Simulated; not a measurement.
# C2IrLa2, PBE: a self-consistent calculation at fixed positions

Program: an electronic-structure code (development build), plane waves with its own PAW datasets. The cell is a known structure type with other elements put in, then strained and with its atoms displaced. It was generated, and needn't be a real material.

## Input

Lengths are in Å, energies in eV and positions fractional. Keys for the starting density, mixing and convergence are left out.

```yaml
crystal:
  lattice:
    - [0.041266, 3.733043, -0.041845]
    - [3.84634, 0.041266, -0.014633]
    - [1.970043, 1.962191, -6.891991]
  atoms:
    - { symbol: C, position: [0.156227, 0.183276, 0.644218] }
    - { symbol: C, position: [0.896871, 0.869382, 0.322912] }
    - { symbol: Ir, position: [0.00487, 0.011836, 0.016745] }
    - { symbol: La, position: [0.32358, 0.334881, 0.311027] }
    - { symbol: La, position: [0.74011, 0.672442, 0.667295] }
kpoints:
  mp_grid: { grid: [5, 5, 3], shift: [0.5, 0.5, 0.0] }
magnetization:
  spin_polarized: false
scf:
  occupations: { method: fermi_dirac }
  lower_state_search: "off"
hamiltonian:
  pseudopotentials: { kind: paw }
  xc: pbe
basis:
  ecutwfc: 420
```

## Result

- Free energy: -24935.0601 eV per cell, -4987.0120 eV per atom (its zero depends on the PAW datasets)
- Energy extrapolated to zero smearing: -24934.9578 eV per cell
- Valence electrons: 47
- k-points at the start of the run: 38
- Spin: not polarised

Electrons near each atom are the smooth valence density's integral over a sphere (radii in Å: C 1.06, Ir 1.40, La 1.40). The spheres may overlap, only waves up to 11 Å⁻¹ are summed, and the values aren't ionic charges.

| Atom | Electrons |
|---|---|
| C 1 | 3.64 |
| C 2 | 3.73 |
| Ir 3 | 15.66 |
| La 4 | 8.46 |
| La 5 | 8.41 |

Long-wave Fourier components of the smooth valence density, as its integral over the cell times exp(-iG·r), in electrons:

| h k l | d, Å | Re | Im |
|---|---|---|---|
| 0 0 1 | 6.862 | 3.53 | -2.52 |
| 0 1 1 | 3.710 | 7.68 | -2.52 |
| 0 1 0 | 3.696 | 9.55 | -1.33 |
| 1 0 1 | 3.621 | 4.85 | -0.55 |
| 1 0 0 | 3.581 | 12.7 | -0.49 |
| 0 0 2 | 3.431 | 2.66 | -3.76 |
| 0 1 2 | 2.954 | 12.4 | -2.06 |
| 0 1 -1 | 2.933 | 12.9 | 0.86 |
| 1 0 2 | 2.923 | 12.1 | -2.98 |
| 1 0 -1 | 2.861 | 12.2 | -0.01 |
| 1 1 1 | 2.708 | 18.7 | -3.74 |
| 1 -1 0 | 2.650 | 18.7 | -0.68 |
| 1 1 2 | 2.537 | 4.06 | -2.10 |
| 1 1 0 | 2.501 | 3.25 | 0.38 |

This state isn't known to be the ground state.
